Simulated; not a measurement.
# ZrIr, r2SCAN: a self-consistent calculation at fixed positions

Program: an electronic-structure code (development build), plane waves with its own PAW datasets. The cell matches entry 1523583 of the Crystallography Open Database, at 1.035 times its volume per atom.

## Input

Lengths are in Å, energies in eV and positions fractional. Keys for the starting density, mixing and convergence are left out.

```yaml
crystal:
  lattice:
    - [3.35631557, 0.0, 0.0]
    - [0.0, 3.35631557, 0.0]
    - [0.0, 0.0, 3.35631557]
  atoms:
    - { symbol: Zr, position: [0.5, 0.5, 0.5] }
    - { symbol: Ir, position: [0.0, 0.0, 0.0] }
kpoints:
  mp_grid: { grid: [5, 5, 5], shift: [0.5, 0.5, 0.5] }
magnetization:
  spin_polarized: false
scf:
  occupations: { method: fermi_dirac }
  lower_state_search: "off"
hamiltonian:
  pseudopotentials: { kind: paw }
  xc: r2scan
basis:
  ecutwfc: 500
```

## Result

- Free energy: -16145.4146 eV per cell, -8072.7073 eV per atom (its zero depends on the PAW datasets)
- Energy extrapolated to zero smearing: -16145.3868 eV per cell
- Valence electrons: 29
- k-points at the start of the run: 10
- Spin: not polarised

Electrons near each atom are the smooth valence density's integral over a sphere (radii in Å: Zr 1.40, Ir 1.40). The spheres may overlap, only waves up to 11 Å⁻¹ are summed, and the values aren't ionic charges.

| Atom | Electrons |
|---|---|
| Zr 1 | 9.96 |
| Ir 2 | 15.99 |

Long-wave Fourier components of the smooth valence density, as its integral over the cell times exp(-iG·r), in electrons:

| h k l | d, Å | Re | Im |
|---|---|---|---|
| 0 0 1 | 3.356 | 4.45 | 0.00 |
| 0 1 0 | 3.356 | 4.45 | 0.00 |
| 1 0 0 | 3.356 | 4.45 | 0.00 |
| 0 1 1 | 2.373 | 11.7 | 0.00 |
| 0 1 -1 | 2.373 | 11.7 | 0.00 |
| 1 0 1 | 2.373 | 11.7 | 0.00 |
| 1 0 -1 | 2.373 | 11.7 | 0.00 |
| 1 1 0 | 2.373 | 11.7 | 0.00 |
| 1 -1 0 | 2.373 | 11.7 | 0.00 |
| 1 1 1 | 1.938 | 2.31 | 0.00 |
| 1 1 -1 | 1.938 | 2.31 | 0.00 |
| 1 -1 1 | 1.938 | 2.31 | 0.00 |
| 1 -1 -1 | 1.938 | 2.31 | 0.00 |
| 0 0 2 | 1.678 | 5.95 | 0.00 |

This state isn't known to be the ground state.
